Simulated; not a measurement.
# Si2ThOs2, a composed functional: a self-consistent calculation at fixed positions

Program: an electronic-structure code (development build), plane waves with its own PAW datasets. The cell is strained, with displaced atoms. It was generated, and needn't be a real material.

## Input

Lengths are in Å, energies in eV and positions fractional. Keys for the starting density, mixing and convergence are left out.

```yaml
crystal:
  lattice:
    - [0.007123, 4.134868, 0.075597]
    - [4.126474, 0.007123, 0.044056]
    - [2.015221, 1.982492, -4.776788]
  atoms:
    - { symbol: Si, position: [0.336668, 0.415064, 0.265639] }
    - { symbol: Si, position: [0.634626, 0.57993, 0.734832] }
    - { symbol: Th, position: [0.984854, 0.001833, 0.977764] }
    - { symbol: Os, position: [0.719027, 0.174349, 0.524663] }
    - { symbol: Os, position: [0.266391, 0.777365, 0.470832] }
kpoints:
  mp_grid: { grid: [5, 5, 4], shift: [0.0, 0.5, 0.0] }
magnetization:
  spin_polarized: false
scf:
  occupations: { method: gaussian, width: 0.0531 }
  lower_state_search: "off"
hamiltonian:
  pseudopotentials: { kind: paw }
  xc: { exchange: rpbe, correlation: lyp }
basis:
  ecutwfc: 420
```

## Result

- Free energy: -37281.3013 eV per cell, -7456.2603 eV per atom (its zero depends on the PAW datasets)
- Energy extrapolated to zero smearing: -37281.2990 eV per cell
- Valence electrons: 52
- k-points at the start of the run: 51
- Spin: not polarised

Electrons near each atom are the smooth valence density's integral over a sphere (radii in Å: Si 1.40, Th 1.40, Os 1.40). The spheres may overlap, only waves up to 11 Å⁻¹ are summed, and the values aren't ionic charges.

| Atom | Electrons |
|---|---|
| Si 1 | 4.36 |
| Si 2 | 4.32 |
| Th 3 | 8.68 |
| Os 4 | 15.40 |
| Os 5 | 15.43 |

Long-wave Fourier components of the smooth valence density, as its integral over the cell times exp(-iG·r), in electrons:

| h k l | d, Å | Re | Im |
|---|---|---|---|
| 0 0 1 | 4.833 | -18.2 | 0.71 |
| 1 0 0 | 3.851 | 0.20 | 0.21 |
| 0 1 0 | 3.824 | 9.63 | 0.98 |
| 0 1 1 | 3.766 | 0.81 | 0.14 |
| 1 0 1 | 3.751 | 2.28 | 1.07 |
| 1 1 1 | 2.924 | -11.1 | -2.59 |
| 1 -1 0 | 2.916 | -12.0 | 2.44 |
| 1 0 -1 | 2.587 | 8.74 | 0.15 |
| 0 1 -1 | 2.566 | -3.79 | -1.41 |
| 1 1 0 | 2.548 | 15.9 | 2.89 |
| 0 1 2 | 2.514 | 3.27 | 0.61 |
| 1 -1 -1 | 2.509 | 16.5 | -1.94 |
| 1 0 2 | 2.497 | 5.90 | 1.16 |
| 1 -1 1 | 2.485 | 16.3 | -0.69 |

This state isn't known to be the ground state.
